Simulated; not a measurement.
# HCrSe2, HSE06: a self-consistent calculation at fixed positions

Program: an electronic-structure code (development build), plane waves with its own PAW datasets. The cell is a known structure type with other elements put in, at an estimated volume. It was generated, and needn't be a real material.

## Input

Lengths are in Å, energies in eV and positions fractional. Keys for the starting density, mixing and convergence are left out.

```yaml
crystal:
  lattice:
    - [1.748565, 3.028598, 0.0]
    - [-1.748565, 3.028598, 0.0]
    - [0.0, -2.019065, 6.320631]
  atoms:
    - { symbol: H, position: [0.5, 0.5, 0.5] }
    - { symbol: Cr, position: [0.0, 0.0, 0.0], spin: 3.0 }
    - { symbol: Se, position: [0.2655, 0.2655, 0.7965] }
    - { symbol: Se, position: [0.7345, 0.7345, 0.2035] }
kpoints:
  mp_grid: { grid: [4, 4, 2], shift: [0, 0, 0] }
magnetization:
  spin_polarized: true
scf:
  occupations: { method: gaussian, width: 0.0884 }
hamiltonian:
  pseudopotentials: { kind: paw }
  xc: hse06
basis:
  ecutwfc: 420
```

## Result

The hybrid ran on the mesh above. Its free energy and density were then corrected to a 6×6×3 mesh, by adding the change that a PBE run showed between the two meshes.

- Free energy: -14332.9642 eV per cell, -3583.2411 eV per atom (its zero depends on the PAW datasets)
- Valence electrons: 47
- k-points at the start of the run: 14
- Spin: collinear
- Total spin moment of the cell: about 3.0 μB

Electrons near each atom are the smooth valence density's integral over a sphere (radii in Å: H 0.66, Cr 1.40, Se 1.40). The spheres may overlap, only waves up to 11 Å⁻¹ are summed, and the values aren't ionic charges. The spin moments are the program's own, from other spheres that don't overlap.

| Atom | Electrons | Spin moment, μB |
|---|---|---|
| H 1 | 0.42 | 0.59 |
| Cr 2 | 13.78 | 2.85 |
| Se 3 | 15.18 | -0.19 |
| Se 4 | 15.18 | -0.19 |

Long-wave Fourier components of the smooth valence density, as its integral over the cell times exp(-iG·r), in electrons:

| h k l | d, Å | Re | Im |
|---|---|---|---|
| 0 0 1 | 6.321 | 20.0 | 0.00 |
| 0 0 2 | 3.160 | -8.40 | 0.00 |
| 0 1 0 | 2.991 | 6.71 | 0.00 |
| 1 1 -1 | 2.991 | 6.71 | 0.00 |
| 1 0 0 | 2.991 | 6.71 | 0.00 |
| 0 1 -1 | 2.885 | -11.1 | 0.00 |
| 1 1 0 | 2.885 | -11.1 | 0.00 |
| 1 0 -1 | 2.885 | -11.1 | 0.00 |
| 0 1 1 | 2.552 | 26.7 | 0.00 |
| 1 1 -2 | 2.552 | 26.6 | 0.00 |
| 1 0 1 | 2.552 | 26.7 | 0.00 |
| 0 1 -2 | 2.367 | -1.16 | 0.00 |
| 1 1 1 | 2.367 | -1.15 | 0.00 |
| 1 0 -2 | 2.367 | -1.16 | 0.00 |

This state isn't known to be the ground state.
